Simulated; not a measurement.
# CuO2Ca2Cl2, PBE +U: a self-consistent calculation at fixed positions

Program: an electronic-structure code (development build), plane waves with its own PAW datasets. The cell is strained, with displaced atoms. It was generated, and needn't be a real material.

## Input

Lengths are in Å, energies in eV and positions fractional. Keys for the starting density, mixing and convergence are left out.

```yaml
crystal:
  lattice:
    - [-0.023309, 3.904039, 0.041946]
    - [3.975532, -0.023309, 0.007445]
    - [1.961692, 1.859126, -7.627152]
  atoms:
    - { symbol: Cu, position: [0.03519, 0.01588, 0.981322], spin: 1.0 }
    - { symbol: O, position: [0.511602, 0.999657, 0.006619], spin: 0.0 }
    - { symbol: O, position: [0.001051, 0.503858, 0.994274], spin: 0.0 }
    - { symbol: Ca, position: [0.439923, 0.432032, 0.178142], spin: 0.0 }
    - { symbol: Ca, position: [0.593978, 0.601462, 0.823689], spin: 0.0 }
    - { symbol: Cl, position: [0.147943, 0.194734, 0.636869], spin: 0.0 }
    - { symbol: Cl, position: [0.847604, 0.850647, 0.37694], spin: 0.0 }
kpoints:
  mp_grid: { grid: [5, 5, 3], shift: [0.5, 0.5, 0.5] }
magnetization:
  spin_polarized: true
scf:
  occupations: { method: gaussian, width: 0.0573 }
hamiltonian:
  pseudopotentials: { kind: paw }
  xc: pbe
  hubbard:
    projectors: all-electron-ortho-atomic
    sites: [{ species: Cu, l: d, u: 4.53, j: 0.43 }]
basis:
  ecutwfc: 420
```

## Result

- Free energy: -13560.3490 eV per cell, -1937.1927 eV per atom (its zero depends on the PAW datasets)
- Energy extrapolated to zero smearing: -13560.3473 eV per cell
- Valence electrons: 65
- k-points at the start of the run: 38
- Spin: collinear
- Total spin moment of the cell: about 0.3 μB

Electrons near each atom are the smooth valence density's integral over a sphere (radii in Å: Cu 1.40, O 0.95, Ca 1.40, Cl 1.28). The spheres may overlap, only waves up to 11 Å⁻¹ are summed, and the values aren't ionic charges. The spin moments are the program's own, from other spheres that don't overlap.

| Atom | Electrons | Spin moment, μB |
|---|---|---|
| Cu 1 | 19.07 | 0.17 |
| O 2 | 5.70 | 0.02 |
| O 3 | 5.70 | 0.02 |
| Ca 4 | 8.53 | 0.00 |
| Ca 5 | 8.54 | 0.00 |
| Cl 6 | 6.21 | 0.02 |
| Cl 7 | 6.19 | 0.02 |

Eigenvalues of the Hubbard occupation matrices (spin up; spin down):

- Cu 1 3d: 0.86 0.99 1.00 1.00 1.00; 0.72 0.97 0.99 1.00 1.00

Long-wave Fourier components of the smooth valence density, as its integral over the cell times exp(-iG·r), in electrons:

| h k l | d, Å | Re | Im |
|---|---|---|---|
| 0 0 1 | 7.651 | 28.6 | 2.40 |
| 0 1 0 | 3.851 | 8.72 | -0.84 |
| 0 1 1 | 3.844 | 7.73 | 0.67 |
| 0 0 2 | 3.825 | 16.9 | 3.80 |
| 1 0 0 | 3.802 | 9.21 | -1.79 |
| 1 0 1 | 3.763 | 6.86 | 0.24 |
| 0 1 -1 | 3.141 | 7.92 | -2.04 |
| 1 0 -1 | 3.132 | 6.68 | -5.43 |
| 0 1 2 | 3.129 | 9.23 | 2.81 |
| 1 0 2 | 3.068 | 10.3 | 1.45 |
| 1 -1 0 | 2.802 | 22.1 | -0.50 |
| 1 1 1 | 2.769 | 21.2 | -5.64 |
| 1 -1 -1 | 2.642 | 6.72 | -3.66 |
| 1 -1 1 | 2.620 | 5.13 | -0.31 |

This state isn't known to be the ground state.
